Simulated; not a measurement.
# V2Cl2O2, PBE0: a self-consistent calculation at fixed positions

Program: an electronic-structure code (development build), plane waves with its own PAW datasets. The cell matches entry 2106692 of the Crystallography Open Database, at 1.033 times its volume per atom.

## Input

Lengths are in Å, energies in eV and positions fractional. Keys for the starting density, mixing and convergence are left out.

```yaml
crystal:
  lattice:
    - [3.82161231, 0.0, 0.0]
    - [0.0, 3.3363282, 0.0]
    - [0.0, 0.0, 7.9970776]
  atoms:
    - { symbol: V, position: [0.0, 0.5, 0.1148], spin: 2.0 }
    - { symbol: V, position: [0.5, 0.0, 0.8852], spin: 2.0 }
    - { symbol: Cl, position: [0.0, 0.0, 0.3279] }
    - { symbol: Cl, position: [0.5, 0.5, 0.6721] }
    - { symbol: O, position: [0.0, 0.0, 0.9542] }
    - { symbol: O, position: [0.5, 0.5, 0.0458] }
kpoints:
  mp_grid: { grid: [5, 5, 3], shift: [0, 0, 0] }
magnetization:
  spin_polarized: true
scf:
  occupations: { method: fermi_dirac }
hamiltonian:
  pseudopotentials: { kind: paw }
  xc: pbe0
basis:
  ecutwfc: 420
```

## Result

- Free energy: -9126.2851 eV per cell, -1521.0475 eV per atom (its zero depends on the PAW datasets)
- Energy extrapolated to zero smearing: -9126.2851 eV per cell
- Valence electrons: 52
- k-points at the start of the run: 18
- Spin: collinear
- Total spin moment of the cell: about 4.0 μB

Electrons near each atom are the smooth valence density's integral over a sphere (radii in Å: V 1.40, Cl 1.28, O 0.95). The spheres may overlap, only waves up to 11 Å⁻¹ are summed, and the values aren't ionic charges. The spin moments are the program's own, from other spheres that don't overlap.

| Atom | Electrons | Spin moment, μB |
|---|---|---|
| V 1 | 12.39 | 1.56 |
| V 2 | 12.39 | 1.56 |
| Cl 3 | 6.29 | 0.00 |
| Cl 4 | 6.29 | 0.00 |
| O 5 | 5.80 | 0.01 |
| O 6 | 5.80 | 0.01 |

Long-wave Fourier components of the smooth valence density, as its integral over the cell times exp(-iG·r), in electrons:

| h k l | d, Å | Re | Im |
|---|---|---|---|
| 0 0 1 | 7.997 | 23.0 | 0.00 |
| 0 0 2 | 3.998 | 5.81 | 0.00 |
| 1 0 1 | 3.448 | 0.00 | -16.4 |
| 1 0 -1 | 3.448 | 0.00 | 16.4 |
| 0 1 1 | 3.079 | 0.00 | 7.03 |
| 0 1 -1 | 3.079 | 0.00 | -7.03 |
| 1 0 2 | 2.763 | 0.00 | -5.74 |
| 1 0 -2 | 2.763 | 0.00 | 5.74 |
| 0 0 3 | 2.666 | 2.76 | 0.00 |
| 0 1 2 | 2.562 | 0.00 | 23.2 |
| 0 1 -2 | 2.562 | 0.00 | -23.2 |
| 1 1 0 | 2.513 | -1.24 | 0.00 |
| 1 -1 0 | 2.513 | -1.24 | 0.00 |
| 1 1 1 | 2.398 | -5.22 | 0.00 |

This state isn't known to be the ground state. A hybrid can settle in a wrong state on a partly filled d or f shell, so these values are doubtful.
